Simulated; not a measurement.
# Ag4O4, a composed functional: a self-consistent calculation at fixed positions

Program: an electronic-structure code (development build), plane waves with its own PAW datasets. The cell is strained, with displaced atoms. It was generated, and needn't be a real material.

## Input

Lengths are in Å, energies in eV and positions fractional. Keys for the starting density, mixing and convergence are left out.

```yaml
crystal:
  lattice:
    - [5.748326, -0.170106, -0.073453]
    - [-0.101098, 3.489595, 0.058626]
    - [-1.688886, 0.13637, 5.410461]
  atoms:
    - { symbol: Ag, position: [0.026056, 0.987339, 0.042119] }
    - { symbol: Ag, position: [0.015055, 0.489879, 0.509717] }
    - { symbol: Ag, position: [0.53027, 0.028409, 0.517536] }
    - { symbol: Ag, position: [0.491695, 0.472692, 0.041675] }
    - { symbol: O, position: [0.283537, 0.364637, 0.216993] }
    - { symbol: O, position: [0.673234, 0.848762, 0.236722] }
    - { symbol: O, position: [0.703561, 0.6812, 0.752366] }
    - { symbol: O, position: [0.286083, 0.187201, 0.755282] }
kpoints:
  mp_grid: { grid: [4, 5, 4], shift: [0.5, 0.5, 0.0] }
magnetization:
  spin_polarized: false
scf:
  occupations: { method: fermi_dirac, width: 0.0253 }
  lower_state_search: "off"
hamiltonian:
  pseudopotentials: { kind: paw }
  xc: { exchange: { pbe: 0.28, rpbe: 0.72 }, correlation: pbe }
basis:
  ecutwfc: 420
```

## Result

- Free energy: -32647.9131 eV per cell, -4080.9891 eV per atom (its zero depends on the PAW datasets)
- Energy extrapolated to zero smearing: -32647.9127 eV per cell
- Valence electrons: 100
- k-points at the start of the run: 40
- Spin: not polarised

Electrons near each atom are the smooth valence density's integral over a sphere (radii in Å: Ag 1.40, O 0.95). The spheres may overlap, only waves up to 11 Å⁻¹ are summed, and the values aren't ionic charges.

| Atom | Electrons |
|---|---|
| Ag 1 | 18.08 |
| Ag 2 | 17.97 |
| Ag 3 | 18.34 |
| Ag 4 | 19.02 |
| O 5 | 5.73 |
| O 6 | 5.64 |
| O 7 | 5.59 |
| O 8 | 5.59 |

Long-wave Fourier components of the smooth valence density, as its integral over the cell times exp(-iG·r), in electrons:

| h k l | d, Å | Re | Im |
|---|---|---|---|
| 1 0 0 | 5.461 | -6.32 | -2.60 |
| 0 0 1 | 5.386 | 0.80 | -5.55 |
| 1 0 -1 | 4.612 | 0.45 | -5.53 |
| 0 1 0 | 3.484 | -0.51 | -4.31 |
| 1 0 1 | 3.352 | -2.04 | -4.70 |
| 1 -1 0 | 3.000 | 13.3 | 0.53 |
| 0 1 1 | 2.969 | 0.72 | 2.05 |
| 0 1 -1 | 2.883 | -0.07 | 0.85 |
| 1 1 0 | 2.878 | -13.7 | 6.88 |
| 1 -1 -1 | 2.873 | 40.5 | 0.50 |
| 2 0 -1 | 2.810 | -0.14 | 9.48 |
| 1 0 -2 | 2.780 | 6.98 | -2.62 |
| 2 0 0 | 2.731 | 31.7 | -11.3 |
| 1 1 -1 | 2.695 | 36.1 | 6.17 |

This state isn't known to be the ground state.
